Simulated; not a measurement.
# Y4F10Sb2, r2SCAN: a self-consistent calculation at fixed positions

Program: an electronic-structure code (development build), plane waves with its own PAW datasets. The cell is a known structure type with other elements put in, at an estimated volume. It was generated, and needn't be a real material.

## Input

Lengths are in Å, energies in eV and positions fractional. Keys for the starting density, mixing and convergence are left out.

```yaml
crystal:
  lattice:
    - [5.955653, 0.0, 0.0]
    - [2.977827, -6.511381, 0.0]
    - [0.0, 0.0, -6.189544]
  atoms:
    - { symbol: "Y", position: [0.7521, 0.4958, 0.75] }
    - { symbol: "Y", position: [0.2479, 0.5042, 0.25] }
    - { symbol: F, position: [0.3521, 0.7626, 0.9659] }
    - { symbol: F, position: [0.6479, 0.2374, 0.4659] }
    - { symbol: F, position: [0.1147, 0.2374, 0.0341] }
    - { symbol: F, position: [0.8853, 0.7626, 0.5341] }
    - { symbol: F, position: [0.6479, 0.2374, 0.0341] }
    - { symbol: F, position: [0.3521, 0.7626, 0.5341] }
    - { symbol: F, position: [0.8853, 0.7626, 0.9659] }
    - { symbol: F, position: [0.1147, 0.2374, 0.4659] }
    - { symbol: F, position: [0.2302, 0.5396, 0.75] }
    - { symbol: F, position: [0.7698, 0.4604, 0.25] }
    - { symbol: "Y", position: [0.5702, 0.8596, 0.25] }
    - { symbol: "Y", position: [0.4298, 0.1404, 0.75] }
    - { symbol: Sb, position: [0.0896, 0.8208, 0.75] }
    - { symbol: Sb, position: [0.9104, 0.1792, 0.25] }
kpoints:
  mp_grid: { grid: [4, 3, 3], shift: [0.5, 0.5, 0.5] }
magnetization:
  spin_polarized: false
scf:
  occupations: { method: fermi_dirac, width: 0.0418 }
  lower_state_search: "off"
hamiltonian:
  pseudopotentials: { kind: paw }
  xc: r2scan
basis:
  ecutwfc: 500
```

## Result

- Free energy: -36534.1906 eV per cell, -2283.3869 eV per atom (its zero depends on the PAW datasets)
- Energy extrapolated to zero smearing: -36534.1403 eV per cell
- Valence electrons: 144
- k-points at the start of the run: 12
- Spin: not polarised

Electrons near each atom are the smooth valence density's integral over a sphere (radii in Å: Y 1.40, F 0.96, Sb 1.40). The spheres may overlap, only waves up to 11 Å⁻¹ are summed, and the values aren't ionic charges.

| Atom | Electrons |
|---|---|
| Y 1 | 8.85 |
| Y 2 | 8.85 |
| F 3 | 6.80 |
| F 4 | 6.80 |
| F 5 | 6.80 |
| F 6 | 6.80 |
| F 7 | 6.80 |
| F 8 | 6.80 |
| F 9 | 6.80 |
| F 10 | 6.80 |
| F 11 | 6.87 |
| F 12 | 6.87 |
| Y 13 | 8.91 |
| Y 14 | 8.91 |
| Sb 15 | 14.04 |
| Sb 16 | 14.04 |

Long-wave Fourier components of the smooth valence density, as its integral over the cell times exp(-iG·r), in electrons:

| h k l | d, Å | Re | Im |
|---|---|---|---|
| 0 1 0 | 6.511 | -3.64 | 0.00 |
| 1 0 0 | 5.416 | 11.3 | 0.00 |
| 1 1 0 | 5.416 | 11.3 | 0.00 |
| 0 1 1 | 4.486 | -22.0 | 0.00 |
| 0 1 -1 | 4.486 | 22.0 | 0.00 |
| 1 0 1 | 4.076 | 16.2 | 0.00 |
| 1 0 -1 | 4.076 | -16.2 | 0.00 |
| 1 1 1 | 4.076 | -16.2 | 0.00 |
| 1 1 -1 | 4.076 | 16.2 | 0.00 |
| 1 2 0 | 3.508 | -12.8 | 0.00 |
| 1 -1 0 | 3.508 | -12.8 | 0.00 |
| 0 2 0 | 3.256 | -36.8 | 0.00 |
| 0 0 2 | 3.095 | -10.9 | 0.00 |
| 1 2 1 | 3.052 | -29.1 | 0.00 |

This state isn't known to be the ground state.
